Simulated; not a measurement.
# Ce3GaBr3, LDA: a self-consistent calculation at fixed positions

Program: an electronic-structure code (development build), plane waves with its own PAW datasets. The cell is strained, with displaced atoms. It was generated, and needn't be a real material.

## Input

Lengths are in Å, energies in eV and positions fractional. Keys for the starting density, mixing and convergence are left out.

```yaml
crystal:
  lattice:
    - [5.968606, -0.086709, -0.078425]
    - [-0.086709, 6.064026, -0.023429]
    - [-0.078425, -0.023429, 5.717001]
  atoms:
    - { symbol: Ce, position: [0.499568, 0.514242, 0.013658] }
    - { symbol: Ce, position: [0.008299, 0.502215, 0.502846] }
    - { symbol: Ce, position: [0.506924, 0.986615, 0.49709] }
    - { symbol: Ga, position: [0.47276, 0.49622, 0.49146] }
    - { symbol: Br, position: [0.489068, 0.992245, 0.989087] }
    - { symbol: Br, position: [0.006546, 0.507658, 0.002487] }
    - { symbol: Br, position: [0.011209, 0.006462, 0.499542] }
kpoints:
  mp_grid: { grid: [3, 3, 3], shift: [0.5, 0.5, 0.0] }
magnetization:
  spin_polarized: false
scf:
  occupations: { method: fermi_dirac }
  lower_state_search: "off"
hamiltonian:
  pseudopotentials: { kind: paw }
  xc: lda
basis:
  ecutwfc: 420
```

## Result

- Free energy: -30989.1349 eV per cell, -4427.0193 eV per atom (its zero depends on the PAW datasets)
- Energy extrapolated to zero smearing: -30988.7231 eV per cell
- Valence electrons: 70
- k-points at the start of the run: 14
- Spin: not polarised

Electrons near each atom are the smooth valence density's integral over a sphere (radii in Å: Ce 1.40, Ga 1.40, Br 1.40). The spheres may overlap, only waves up to 11 Å⁻¹ are summed, and the values aren't ionic charges.

| Atom | Electrons |
|---|---|
| Ce 1 | 9.40 |
| Ce 2 | 9.39 |
| Ce 3 | 9.38 |
| Ga 4 | 12.29 |
| Br 5 | 6.19 |
| Br 6 | 6.19 |
| Br 7 | 6.14 |

Long-wave Fourier components of the smooth valence density, as its integral over the cell times exp(-iG·r), in electrons:

| h k l | d, Å | Re | Im |
|---|---|---|---|
| 0 1 0 | 6.062 | -15.5 | 1.79 |
| 1 0 0 | 5.965 | -15.3 | -3.15 |
| 0 0 1 | 5.715 | -15.3 | -1.14 |
| 1 -1 0 | 4.315 | -0.93 | 3.25 |
| 1 1 0 | 4.191 | -0.81 | 1.00 |
| 1 0 -1 | 4.184 | -0.69 | 0.65 |
| 0 1 -1 | 4.176 | -0.60 | -0.50 |
| 0 1 1 | 4.141 | -0.46 | 2.08 |
| 1 0 1 | 4.072 | -0.60 | 2.71 |
| 1 -1 -1 | 3.466 | -3.62 | -0.62 |
| 1 -1 1 | 3.421 | -3.38 | -3.03 |
| 1 1 -1 | 3.421 | -3.41 | -1.04 |
| 1 1 1 | 3.341 | -3.31 | -3.37 |
| 0 2 0 | 3.031 | 31.7 | -0.05 |

This state isn't known to be the ground state.
